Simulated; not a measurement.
# Co4Zn2Si2S8, r2SCAN: a self-consistent calculation at fixed positions

Program: an electronic-structure code (development build), plane waves with its own PAW datasets. The cell is a known structure type with other elements put in, at an estimated volume. It was generated, and needn't be a real material.

## Input

Lengths are in Å, energies in eV and positions fractional. Keys for the starting density, mixing and convergence are left out.

```yaml
crystal:
  lattice:
    - [7.28149694, 0.0, 0.0]
    - [0.0, 6.26594111, 0.0]
    - [0.0, 0.0, 6.01070593]
  atoms:
    - { symbol: Co, position: [0.24741, 0.17426, 0.33723] }
    - { symbol: Co, position: [0.25259, 0.82574, 0.83723] }
    - { symbol: Co, position: [0.75259, 0.17426, 0.33723] }
    - { symbol: Co, position: [0.74741, 0.82574, 0.83723] }
    - { symbol: Zn, position: [0.0, 0.34747, 0.84124] }
    - { symbol: Zn, position: [0.5, 0.65253, 0.34124] }
    - { symbol: Si, position: [0.0, 0.6743, 0.3451] }
    - { symbol: Si, position: [0.5, 0.3257, 0.8451] }
    - { symbol: S, position: [0.0, 0.3611, 0.4632] }
    - { symbol: S, position: [0.5, 0.6389, 0.9632] }
    - { symbol: S, position: [0.0, 0.6784, 0.9961] }
    - { symbol: S, position: [0.5, 0.3216, 0.4961] }
    - { symbol: S, position: [0.26269, 0.1724, 0.9589] }
    - { symbol: S, position: [0.23731, 0.8276, 0.4589] }
    - { symbol: S, position: [0.73731, 0.1724, 0.9589] }
    - { symbol: S, position: [0.76269, 0.8276, 0.4589] }
kpoints:
  mp_grid: { grid: [3, 3, 3], shift: [0.0, 0.0, 0.5] }
magnetization:
  spin_polarized: false
scf:
  occupations: { method: cold, width: 0.0985 }
  lower_state_search: "off"
hamiltonian:
  pseudopotentials: { kind: paw }
  xc: r2scan
basis:
  ecutwfc: 500
```

## Result

- Free energy: -35706.1679 eV per cell, -2231.6355 eV per atom (its zero depends on the PAW datasets)
- Energy extrapolated to zero smearing: -35706.1647 eV per cell
- Valence electrons: 148
- k-points at the start of the run: 8
- Spin: not polarised

Electrons near each atom are the smooth valence density's integral over a sphere (radii in Å: Co 1.39, Zn 1.40, Si 1.40, S 1.32). The spheres may overlap, only waves up to 11 Å⁻¹ are summed, and the values aren't ionic charges.

| Atom | Electrons |
|---|---|
| Co 1 | 16.76 |
| Co 2 | 16.76 |
| Co 3 | 16.76 |
| Co 4 | 16.76 |
| Zn 5 | 11.54 |
| Zn 6 | 11.54 |
| Si 7 | 4.29 |
| Si 8 | 4.29 |
| S 9 | 5.67 |
| S 10 | 5.67 |
| S 11 | 5.68 |
| S 12 | 5.68 |
| S 13 | 5.65 |
| S 14 | 5.65 |
| S 15 | 5.65 |
| S 16 | 5.65 |

Long-wave Fourier components of the smooth valence density, as its integral over the cell times exp(-iG·r), in electrons:

| h k l | d, Å | Re | Im |
|---|---|---|---|
| 0 1 0 | 6.266 | 12.3 | 0.00 |
| 1 1 0 | 4.750 | 0.00 | -11.0 |
| 1 -1 0 | 4.750 | 0.00 | 11.0 |
| 1 0 1 | 4.635 | 6.82 | 10.3 |
| 1 0 -1 | 4.635 | 6.82 | -10.3 |
| 0 1 1 | 4.338 | -25.6 | 15.7 |
| 0 1 -1 | 4.338 | 25.6 | 15.7 |
| 1 1 1 | 3.727 | -4.39 | -7.28 |
| 1 1 -1 | 3.727 | -4.39 | 7.28 |
| 1 -1 1 | 3.727 | -4.39 | -7.28 |
| 1 -1 -1 | 3.727 | -4.39 | 7.28 |
| 2 0 0 | 3.641 | -33.4 | 0.00 |
| 2 1 0 | 3.148 | -45.9 | 0.00 |
| 2 -1 0 | 3.148 | -45.9 | 0.00 |

This state isn't known to be the ground state.
